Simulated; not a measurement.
# F6FeNb, r2SCAN: a self-consistent calculation at fixed positions

Program: an electronic-structure code (development build), plane waves with its own PAW datasets. The cell is strained, with displaced atoms. It was generated, and needn't be a real material.

## Input

Lengths are in Å, energies in eV and positions fractional. Keys for the starting density, mixing and convergence are left out.

```yaml
crystal:
  lattice:
    - [2.693976, 4.713842, 0.101083]
    - [-2.593451, 4.655803, 0.008404]
    - [0.047504, -3.067959, 4.738984]
  atoms:
    - { symbol: F, position: [0.362215, 0.177999, 0.290524] }
    - { symbol: F, position: [0.733514, 0.3502, 0.261221] }
    - { symbol: F, position: [0.17409, 0.742361, 0.273131] }
    - { symbol: F, position: [0.651602, 0.817982, 0.737601] }
    - { symbol: F, position: [0.263231, 0.6518, 0.751457] }
    - { symbol: F, position: [0.82934, 0.24968, 0.730285] }
    - { symbol: Fe, position: [0.013245, 0.005932, 0.010256] }
    - { symbol: Nb, position: [0.50524, 0.493696, 0.494277] }
kpoints:
  mp_grid: { grid: [4, 4, 4], shift: [0.0, 0.0, 0.5] }
magnetization:
  spin_polarized: true
scf:
  occupations: { method: fermi_dirac, width: 0.0876 }
hamiltonian:
  pseudopotentials: { kind: paw }
  xc: r2scan
basis:
  ecutwfc: 500
```

## Result

- Free energy: -13913.4051 eV per cell, -1739.1756 eV per atom (its zero depends on the PAW datasets)
- Energy extrapolated to zero smearing: -13913.3796 eV per cell
- Valence electrons: 71
- k-points at the start of the run: 32
- Spin: collinear
- Total spin moment of the cell: about 3.0 μB

Electrons near each atom are the smooth valence density's integral over a sphere (radii in Å: F 0.96, Fe 1.40, Nb 1.40). The spheres may overlap, only waves up to 11 Å⁻¹ are summed, and the values aren't ionic charges. The spin moments are the program's own, from other spheres that don't overlap.

| Atom | Electrons | Spin moment, μB |
|---|---|---|
| F 1 | 6.81 | 0.02 |
| F 2 | 6.84 | 0.01 |
| F 3 | 6.80 | 0.00 |
| F 4 | 6.78 | 0.02 |
| F 5 | 6.79 | 0.03 |
| F 6 | 6.80 | 0.01 |
| Fe 7 | 15.18 | 3.31 |
| Nb 8 | 12.47 | -0.34 |

Long-wave Fourier components of the smooth valence density, as its integral over the cell times exp(-iG·r), in electrons:

| h k l | d, Å | Re | Im |
|---|---|---|---|
| 0 0 1 | 4.772 | -0.12 | -0.89 |
| 1 0 0 | 4.472 | 1.17 | -0.56 |
| 1 1 -1 | 4.421 | 1.95 | -0.46 |
| 0 1 0 | 4.323 | 1.96 | -0.68 |
| 1 1 0 | 3.960 | 30.4 | -0.90 |
| 0 1 -1 | 3.879 | 28.8 | 1.30 |
| 1 0 -1 | 3.825 | 29.2 | -0.92 |
| 1 0 1 | 2.893 | 10.8 | -0.76 |
| 1 1 -2 | 2.813 | 10.6 | 0.14 |
| 0 1 1 | 2.791 | 8.97 | 0.67 |
| 2 1 -1 | 2.713 | 3.65 | -2.45 |
| 1 2 -1 | 2.663 | 3.26 | -1.82 |
| 1 -1 0 | 2.642 | 4.03 | -0.95 |
| 1 1 1 | 2.468 | 6.59 | -2.35 |

This state isn't known to be the ground state.
